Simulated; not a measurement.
# Bi2P2Ag2, a composed functional: a self-consistent calculation at fixed positions

Program: an electronic-structure code (development build), plane waves with its own PAW datasets. The cell is a known structure type with other elements put in, then strained and with its atoms displaced. It was generated, and needn't be a real material.

## Input

Lengths are in Å, energies in eV and positions fractional. Keys for the starting density, mixing and convergence are left out.

```yaml
crystal:
  lattice:
    - [2.269959, 3.768042, -0.026905]
    - [-2.208721, 3.732686, 0.036698]
    - [-0.124887, 0.011102, 8.677701]
  atoms:
    - { symbol: Bi, position: [0.028636, 0.940372, 0.010247] }
    - { symbol: Bi, position: [0.981412, 0.024875, 0.475861] }
    - { symbol: P, position: [0.293075, 0.362422, 0.262641] }
    - { symbol: P, position: [0.679171, 0.628923, 0.737706] }
    - { symbol: Ag, position: [0.346215, 0.327892, 0.774841] }
    - { symbol: Ag, position: [0.619892, 0.712052, 0.238008] }
kpoints:
  mp_grid: { grid: [5, 5, 2], shift: [0.5, 0.5, 0.5] }
magnetization:
  spin_polarized: false
scf:
  occupations: { method: fermi_dirac }
  lower_state_search: "off"
hamiltonian:
  pseudopotentials: { kind: paw }
  xc: { exchange: { rpw86: 0.34, rpbe: 0.66 }, correlation: pbesol }
basis:
  ecutwfc: 420
```

## Result

- Free energy: -41673.3897 eV per cell, -6945.5649 eV per atom (its zero depends on the PAW datasets)
- Energy extrapolated to zero smearing: -41673.3402 eV per cell
- Valence electrons: 78
- k-points at the start of the run: 25
- Spin: not polarised

Electrons near each atom are the smooth valence density's integral over a sphere (radii in Å: Bi 1.40, P 1.39, Ag 1.40). The spheres may overlap, only waves up to 11 Å⁻¹ are summed, and the values aren't ionic charges.

| Atom | Electrons |
|---|---|
| Bi 1 | 12.66 |
| Bi 2 | 12.63 |
| P 3 | 4.38 |
| P 4 | 4.30 |
| Ag 5 | 18.11 |
| Ag 6 | 18.16 |

Long-wave Fourier components of the smooth valence density, as its integral over the cell times exp(-iG·r), in electrons:

| h k l | d, Å | Re | Im |
|---|---|---|---|
| 0 0 1 | 8.675 | 3.59 | -3.08 |
| 0 0 2 | 4.338 | -15.3 | 4.23 |
| 1 0 0 | 3.872 | -1.51 | -2.81 |
| 0 1 0 | 3.817 | 4.79 | 3.25 |
| 1 1 0 | 3.750 | 2.86 | 1.48 |
| 1 0 -1 | 3.567 | -18.5 | -3.74 |
| 0 1 1 | 3.528 | 20.8 | -1.36 |
| 1 0 1 | 3.505 | 14.6 | -3.73 |
| 0 1 -1 | 3.461 | -23.5 | 8.94 |
| 1 1 1 | 3.446 | -21.4 | 2.18 |
| 1 1 -1 | 3.438 | 18.6 | 4.01 |
| 1 0 -2 | 2.922 | 27.0 | 0.39 |
| 0 1 2 | 2.903 | 30.8 | 0.16 |
| 0 0 3 | 2.892 | -6.92 | -3.77 |

This state isn't known to be the ground state.
